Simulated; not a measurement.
# Hg2La2Cs2Se6, a composed functional: a self-consistent calculation at fixed positions

Program: an electronic-structure code (development build), plane waves with its own PAW datasets. The cell is disordered. It was generated, and needn't be a real material.

## Input

Lengths are in Å, energies in eV and positions fractional. Keys for the starting density, mixing and convergence are left out.

```yaml
crystal:
  lattice:
    - [8.504447, 0.674348, 1.250066]
    - [-0.720743, 7.662563, 0.809881]
    - [-0.105256, 1.213835, 6.49583]
  atoms:
    - { symbol: Hg, position: [0.880203, 0.446285, 0.920913] }
    - { symbol: Hg, position: [0.830693, 0.023385, 0.874831] }
    - { symbol: La, position: [0.65727, 0.725598, 0.657194] }
    - { symbol: La, position: [0.235403, 0.795754, 0.718163] }
    - { symbol: Cs, position: [0.512779, 0.214959, 0.122806] }
    - { symbol: Cs, position: [0.980312, 0.094222, 0.326317] }
    - { symbol: Se, position: [0.390869, 0.780846, 0.141258] }
    - { symbol: Se, position: [0.275295, 0.226735, 0.57821] }
    - { symbol: Se, position: [0.985856, 0.691229, 0.150588] }
    - { symbol: Se, position: [0.191848, 0.37497, 0.882883] }
    - { symbol: Se, position: [0.046034, 0.466342, 0.523477] }
    - { symbol: Se, position: [0.661315, 0.607393, 0.205233] }
kpoints:
  mp_grid: { grid: [2, 3, 3], shift: [0.5, 0.0, 0.0] }
magnetization:
  spin_polarized: false
scf:
  occupations: { method: fermi_dirac }
  lower_state_search: "off"
hamiltonian:
  pseudopotentials: { kind: paw }
  xc: { exchange: r2scan, correlation: pbesol }
basis:
  ecutwfc: 500
```

## Result

- Free energy: -84534.6436 eV per cell, -7044.5536 eV per atom (its zero depends on the PAW datasets)
- Energy extrapolated to zero smearing: -84534.5154 eV per cell
- Valence electrons: 176
- k-points at the start of the run: 9
- Spin: not polarised

Electrons near each atom are the smooth valence density's integral over a sphere (radii in Å: Hg 1.40, La 1.40, Cs 1.40, Se 1.40). The spheres may overlap, only waves up to 11 Å⁻¹ are summed, and the values aren't ionic charges.

| Atom | Electrons |
|---|---|
| Hg 1 | 18.65 |
| Hg 2 | 18.54 |
| La 3 | 8.10 |
| La 4 | 8.10 |
| Cs 5 | 6.71 |
| Cs 6 | 6.71 |
| Se 7 | 14.88 |
| Se 8 | 14.96 |
| Se 9 | 14.91 |
| Se 10 | 15.03 |
| Se 11 | 14.89 |
| Se 12 | 14.87 |

Long-wave Fourier components of the smooth valence density, as its integral over the cell times exp(-iG·r), in electrons:

| h k l | d, Å | Re | Im |
|---|---|---|---|
| 1 0 0 | 8.528 | 31.3 | 0.20 |
| 0 1 0 | 7.409 | -27.6 | 6.85 |
| 0 0 1 | 6.264 | 29.2 | 7.07 |
| 1 -1 0 | 5.713 | -1.73 | 13.8 |
| 0 1 1 | 5.657 | 24.1 | 16.7 |
| 1 1 0 | 5.481 | -33.2 | -11.7 |
| 1 0 1 | 5.445 | 11.8 | 40.4 |
| 1 1 1 | 4.950 | 3.57 | -10.3 |
| 1 0 -1 | 4.728 | -4.50 | 6.87 |
| 1 -1 -1 | 4.509 | 8.24 | 1.42 |
| 2 0 0 | 4.264 | -7.68 | 14.5 |
| 0 1 -1 | 4.220 | -30.3 | 6.77 |
| 1 -1 1 | 3.982 | -35.6 | 2.48 |
| 2 0 1 | 3.794 | -6.25 | -9.18 |

This state isn't known to be the ground state.
